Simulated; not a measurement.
# O2Hf, HSE06: a self-consistent calculation at fixed positions

Program: an electronic-structure code (development build), plane waves with its own PAW datasets. The cell is a known structure type with other elements put in, at an estimated volume. It was generated, and needn't be a real material.

## Input

Lengths are in Å, energies in eV and positions fractional. Keys for the starting density, mixing and convergence are left out.

```yaml
crystal:
  lattice:
    - [-1.781799, 1.781799, 2.234165]
    - [1.781799, -1.781799, 2.234165]
    - [1.781799, 1.781799, -2.234165]
  atoms:
    - { symbol: O, position: [0.75, 0.25, 0.5] }
    - { symbol: O, position: [0.25, 0.75, 0.5] }
    - { symbol: Hf, position: [0.0, 0.0, 0.0] }
kpoints:
  mp_grid: { grid: [4, 4, 5], shift: [0, 0, 0] }
magnetization:
  spin_polarized: false
scf:
  occupations: { method: fermi_dirac }
hamiltonian:
  pseudopotentials: { kind: paw }
  xc: hse06
basis:
  ecutwfc: 420
```

## Result

The hybrid ran on the mesh above. Its free energy and density were then corrected to a 6×6×7 mesh, by adding the change that a PBE run showed between the two meshes.

- Free energy: -16860.6230 eV per cell, -5620.2077 eV per atom (its zero depends on the PAW datasets)
- Valence electrons: 38
- k-points at the start of the run: 27
- Spin: not polarised

Electrons near each atom are the smooth valence density's integral over a sphere (radii in Å: O 0.95, Hf 1.40). The spheres may overlap, only waves up to 11 Å⁻¹ are summed, and the values aren't ionic charges.

| Atom | Electrons |
|---|---|
| O 1 | 5.99 |
| O 2 | 5.99 |
| Hf 3 | 24.62 |

Long-wave Fourier components of the smooth valence density, as its integral over the cell times exp(-iG·r), in electrons:

| h k l | d, Å | Re | Im |
|---|---|---|---|
| 0 1 0 | 2.786 | 16.6 | 0.00 |
| 0 1 -1 | 2.786 | 16.6 | 0.00 |
| 1 0 0 | 2.786 | 16.6 | 0.00 |
| 1 0 -1 | 2.786 | 16.6 | 0.00 |
| 0 0 1 | 2.520 | 7.16 | 0.00 |
| 1 -1 0 | 2.520 | 7.16 | 0.00 |
| 1 1 -1 | 2.234 | 6.55 | 0.00 |
| 1 -1 1 | 1.782 | 15.7 | 0.00 |
| 1 -1 -1 | 1.782 | 15.7 | 0.00 |
| 2 0 -1 | 1.672 | 14.2 | 0.00 |
| 0 2 -1 | 1.672 | 14.2 | 0.00 |
| 1 1 0 | 1.672 | 14.2 | 0.00 |
| 1 1 -2 | 1.672 | 14.2 | 0.00 |
| 0 1 1 | 1.501 | 7.85 | 0.00 |

This state isn't known to be the ground state.
